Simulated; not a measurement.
# Na2Br2, PBE: a self-consistent calculation at fixed positions

Program: an electronic-structure code (development build), plane waves with its own PAW datasets. The cell is strained, with displaced atoms. It was generated, and needn't be a real material.

## Input

Lengths are in Å, energies in eV and positions fractional. Keys for the starting density, mixing and convergence are left out.

```yaml
crystal:
  lattice:
    - [-2.938831, 5.863063, 2.918346]
    - [2.912035, -0.02002, 2.931589]
    - [2.926252, 2.942361, -0.034237]
  atoms:
    - { symbol: Na, position: [0.976585, 0.036301, 0.027404] }
    - { symbol: Na, position: [0.547312, 0.533739, 0.922583] }
    - { symbol: Br, position: [0.242272, 0.759155, 0.484659] }
    - { symbol: Br, position: [0.732066, 0.294048, 0.510845] }
kpoints:
  mp_grid: { grid: [3, 5, 5], shift: [0.5, 0.0, 0.0] }
magnetization:
  spin_polarized: false
scf:
  occupations: { method: fermi_dirac }
  lower_state_search: "off"
hamiltonian:
  pseudopotentials: { kind: paw }
  xc: pbe
basis:
  ecutwfc: 420
```

## Result

- Free energy: -8545.0729 eV per cell, -2136.2682 eV per atom (its zero depends on the PAW datasets)
- Energy extrapolated to zero smearing: -8545.0729 eV per cell
- Valence electrons: 32
- k-points at the start of the run: 38
- Spin: not polarised

Electrons near each atom are the smooth valence density's integral over a sphere (radii in Å: Na 1.40, Br 1.40). The spheres may overlap, only waves up to 11 Å⁻¹ are summed, and the values aren't ionic charges.

| Atom | Electrons |
|---|---|
| Na 1 | 8.25 |
| Na 2 | 8.36 |
| Br 3 | 6.11 |
| Br 4 | 6.19 |

Long-wave Fourier components of the smooth valence density, as the integral over the cell of the density times exp(-iG·r), in electrons:

| h k l | d, Å | Re | Im |
|---|---|---|---|
| 1 0 0 | 6.774 | -0.11 | 3.47 |
| 1 0 1 | 3.563 | -0.26 | -1.56 |
| 0 1 0 | 3.554 | -0.86 | 0.01 |
| 0 1 1 | 3.519 | 1.14 | -4.87 |
| 0 0 1 | 3.419 | 5.84 | 1.98 |
| 1 -1 0 | 3.397 | 6.55 | 0.21 |
| 2 0 0 | 3.387 | 5.40 | -3.04 |
| 1 1 1 | 3.366 | 6.72 | -1.39 |
| 1 1 0 | 2.945 | 17.9 | -4.24 |
| 2 0 1 | 2.942 | 18.6 | 1.06 |
| 1 -1 -1 | 2.926 | 16.4 | 1.13 |
| 1 0 -1 | 2.712 | 2.07 | 6.53 |
| 2 -1 0 | 2.694 | 0.37 | 5.79 |
| 2 1 1 | 2.679 | -0.30 | 1.29 |

This state isn't known to be the ground state.
